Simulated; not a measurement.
# SrTe2O6, PBE +U: a self-consistent calculation at fixed positions

Program: an electronic-structure code (development build), plane waves with its own PAW datasets. The cell is a known structure type with other elements put in, at an estimated volume. It was generated, and needn't be a real material.

## Input

Lengths are in Å, energies in eV and positions fractional. Keys for the starting density, mixing and convergence are left out.

```yaml
crystal:
  lattice:
    - [2.68055, 4.642847, 0.0]
    - [-2.68055, 4.642847, 0.0]
    - [0.0, 0.0, 5.456174]
  atoms:
    - { symbol: Sr, position: [0.0, 0.0, 0.0] }
    - { symbol: Te, position: [0.33333, 0.33334, 0.5] }
    - { symbol: Te, position: [0.66667, 0.66666, 0.5] }
    - { symbol: O, position: [0.3798, 0.6202, 0.3035] }
    - { symbol: O, position: [0.0, 0.3798, 0.3035] }
    - { symbol: O, position: [0.6202, 0.0, 0.3035] }
    - { symbol: O, position: [0.0, 0.6202, 0.6965] }
    - { symbol: O, position: [0.6202, 0.3798, 0.6965] }
    - { symbol: O, position: [0.3798, 0.0, 0.6965] }
kpoints:
  mp_grid: { grid: [4, 4, 4], shift: [0.0, 0.0, 0.5] }
magnetization:
  spin_polarized: false
scf:
  occupations: { method: fermi_dirac }
  lower_state_search: "off"
hamiltonian:
  pseudopotentials: { kind: paw }
  xc: pbe
  hubbard:
    projectors: all-electron-ortho-atomic
    sites: [{ species: Te, l: p, u_eff: 7.53 }]
basis:
  ecutwfc: 420
```

## Result

- Free energy: -20895.1662 eV per cell, -2321.6851 eV per atom (its zero depends on the PAW datasets)
- Energy extrapolated to zero smearing: -20895.1462 eV per cell
- Valence electrons: 78
- k-points at the start of the run: 10
- Spin: not polarised

Electrons near each atom are the smooth valence density's integral over a sphere (radii in Å: Sr 1.40, Te 1.40, O 0.95). The spheres may overlap, only waves up to 11 Å⁻¹ are summed, and the values aren't ionic charges.

| Atom | Electrons |
|---|---|
| Sr 1 | 7.98 |
| Te 2 | 14.88 |
| Te 3 | 14.88 |
| O 4 | 5.80 |
| O 5 | 5.80 |
| O 6 | 5.80 |
| O 7 | 5.80 |
| O 8 | 5.80 |
| O 9 | 5.80 |

Eigenvalues of the Hubbard occupation matrices (for one spin):

- Te 2 5p: 0.32 0.34 0.34
- Te 3 5p: 0.32 0.34 0.34

Long-wave Fourier components of the smooth valence density, as its integral over the cell times exp(-iG·r), in electrons:

| h k l | d, Å | Re | Im |
|---|---|---|---|
| 0 0 1 | 5.456 | -29.4 | 0.00 |
| 0 1 0 | 4.643 | -10.2 | 0.00 |
| 1 0 0 | 4.643 | -10.2 | 0.00 |
| 1 1 0 | 4.643 | -10.2 | 0.00 |
| 0 1 1 | 3.536 | 17.3 | 0.00 |
| 0 1 -1 | 3.536 | 17.3 | 0.00 |
| 1 0 1 | 3.536 | 17.3 | 0.00 |
| 1 0 -1 | 3.536 | 17.3 | 0.00 |
| 1 1 1 | 3.536 | 17.3 | 0.00 |
| 1 1 -1 | 3.536 | 17.3 | 0.00 |
| 0 0 2 | 2.728 | 1.33 | 0.00 |
| 1 2 0 | 2.680 | 8.97 | 0.00 |
| 1 -1 0 | 2.680 | 8.97 | 0.00 |
| 2 1 0 | 2.680 | 8.97 | 0.00 |

This state isn't known to be the ground state.
